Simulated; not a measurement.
# Co3S2Sn2, PBE with spin-orbit coupling: a self-consistent calculation at fixed positions

Program: an electronic-structure code (development build), plane waves with its own PAW datasets. The cell matches entry 1528948 of the Crystallography Open Database, at 1.001 times its volume per atom.

## Input

Lengths are in Å, energies in eV and positions fractional. Keys for the starting density, mixing and convergence are left out.

```yaml
crystal:
  lattice:
    - [2.679785, 4.64152, 0.0]
    - [-2.679785, 4.64152, 0.0]
    - [0.0, -3.094343, 4.377573]
  atoms:
    - { symbol: Co, position: [0.0, 0.0, 0.5] }
    - { symbol: Co, position: [0.5, 0.0, 0.5] }
    - { symbol: Co, position: [0.0, 0.5, 0.5] }
    - { symbol: S, position: [0.283, 0.283, 0.849] }
    - { symbol: S, position: [0.717, 0.717, 0.151] }
    - { symbol: Sn, position: [0.5, 0.5, 0.5] }
    - { symbol: Sn, position: [0.0, 0.0, 0.0] }
kpoints:
  mp_grid: { grid: [4, 4, 4], shift: [0.0, 0.0, 0.0] }
magnetization:
  noncollinear: true
  spin_orbit: true
scf:
  occupations: { method: cold, width: 0.0148 }
hamiltonian:
  pseudopotentials: { kind: paw_fr }
  xc: pbe
basis:
  ecutwfc: 420
```

## Result

- Free energy: -29238.3800 eV per cell, -4176.9114 eV per atom (its zero depends on the PAW datasets)
- Energy extrapolated to zero smearing: -29238.3799 eV per cell
- Valence electrons: 91
- k-points at the start of the run: 13
- Spin: spinor wavefunctions, with every site's spin moment under 0.01 μB

Electrons near each atom are the smooth valence density's integral over a sphere (radii in Å: Co 1.39, S 1.32, Sn 1.40). The spheres may overlap, only waves up to 11 Å⁻¹ are summed, and the values aren't ionic charges.

| Atom | Electrons |
|---|---|
| Co 1 | 17.21 |
| Co 2 | 17.21 |
| Co 3 | 17.21 |
| S 4 | 5.61 |
| S 5 | 5.61 |
| Sn 6 | 12.35 |
| Sn 7 | 12.31 |

Long-wave Fourier components of the smooth valence density, as its integral over the cell times exp(-iG·r), in electrons:

| h k l | d, Å | Re | Im |
|---|---|---|---|
| 0 0 1 | 4.378 | -39.2 | 0.00 |
| 1 0 0 | 4.376 | 12.9 | 0.00 |
| 0 1 0 | 4.376 | 12.9 | 0.00 |
| 1 1 -1 | 4.376 | 12.9 | 0.00 |
| 1 0 -1 | 3.790 | -1.13 | 0.00 |
| 1 1 0 | 3.790 | -1.13 | 0.00 |
| 0 1 -1 | 3.790 | -1.13 | 0.00 |
| 0 1 1 | 2.680 | 5.57 | 0.00 |
| 1 0 1 | 2.680 | 5.57 | 0.00 |
| 1 1 -2 | 2.680 | 5.57 | 0.00 |
| 1 -1 0 | 2.680 | 6.87 | 0.00 |
| 2 1 -1 | 2.680 | 6.87 | 0.00 |
| 1 2 -1 | 2.680 | 6.87 | 0.00 |
| 1 1 1 | 2.286 | 8.10 | 0.00 |

A later search on this cell and these settings reached a state 5.0 meV per atom lower, so the state above isn't the ground state.
